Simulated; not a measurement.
# Cu2O4Rb2, r2SCAN +U: a self-consistent calculation at fixed positions

Program: an electronic-structure code (development build), plane waves with its own PAW datasets. The cell is a known structure type with other elements put in, at an estimated volume. It was generated, and needn't be a real material.

## Input

Lengths are in Å, energies in eV and positions fractional. Keys for the starting density, mixing and convergence are left out.

```yaml
crystal:
  lattice:
    - [5.097193, 0.0, 0.0]
    - [2.548596, -5.951607, 0.0]
    - [0.0, 0.0, -5.302252]
  atoms:
    - { symbol: Cu, position: [0.0, 0.0, 0.75] }
    - { symbol: Cu, position: [0.0, 0.0, 0.25] }
    - { symbol: O, position: [0.103, 0.794, 0.0] }
    - { symbol: O, position: [0.897, 0.206, 0.5] }
    - { symbol: O, position: [0.897, 0.206, 0.0] }
    - { symbol: O, position: [0.103, 0.794, 0.5] }
    - { symbol: Rb, position: [0.319, 0.362, 0.75] }
    - { symbol: Rb, position: [0.681, 0.638, 0.25] }
kpoints:
  mp_grid: { grid: [4, 3, 4], shift: [0.5, 0.5, 0.0] }
magnetization:
  spin_polarized: false
scf:
  occupations: { method: methfessel_paxton, width: 0.0922 }
  lower_state_search: "off"
hamiltonian:
  pseudopotentials: { kind: paw }
  xc: r2scan
  hubbard: { projectors: atomic, sites: [{ species: Cu, l: d, u_eff: 2.14 }] }
basis:
  ecutwfc: 500
```

## Result

- Free energy: -22090.4296 eV per cell, -2761.3037 eV per atom (its zero depends on the PAW datasets)
- Energy extrapolated to zero smearing: -22090.4296 eV per cell
- Valence electrons: 80
- k-points at the start of the run: 18
- Spin: not polarised

Electrons near each atom are the smooth valence density's integral over a sphere (radii in Å: Cu 1.40, O 0.95, Rb 1.40). The spheres may overlap, only waves up to 11 Å⁻¹ are summed, and the values aren't ionic charges.

| Atom | Electrons |
|---|---|
| Cu 1 | 20.17 |
| Cu 2 | 20.17 |
| O 3 | 5.68 |
| O 4 | 5.68 |
| O 5 | 5.68 |
| O 6 | 5.68 |
| Rb 7 | 7.47 |
| Rb 8 | 7.47 |

Eigenvalues of the Hubbard occupation matrices (for one spin):

- Cu 1 3d: 0.73 0.98 0.99 0.99 1.00
- Cu 2 3d: 0.73 0.98 0.99 0.99 1.00

Long-wave Fourier components of the smooth valence density, as its integral over the cell times exp(-iG·r), in electrons:

| h k l | d, Å | Re | Im |
|---|---|---|---|
| 0 1 0 | 5.952 | 31.8 | 0.00 |
| 1 0 0 | 4.686 | 45.5 | 0.00 |
| 1 1 0 | 4.686 | 45.5 | 0.00 |
| 0 1 1 | 3.959 | 8.53 | 0.00 |
| 0 1 -1 | 3.959 | -8.53 | 0.00 |
| 1 0 1 | 3.511 | 9.11 | 0.00 |
| 1 0 -1 | 3.511 | -9.11 | 0.00 |
| 1 1 1 | 3.511 | -9.11 | 0.00 |
| 1 1 -1 | 3.511 | 9.11 | 0.00 |
| 1 -1 0 | 3.131 | 31.0 | 0.00 |
| 1 2 0 | 3.131 | 31.0 | 0.00 |
| 0 2 0 | 2.976 | 11.8 | 0.00 |
| 1 2 1 | 2.696 | 1.92 | 0.00 |
| 1 2 -1 | 2.696 | -1.92 | 0.00 |

This state isn't known to be the ground state.
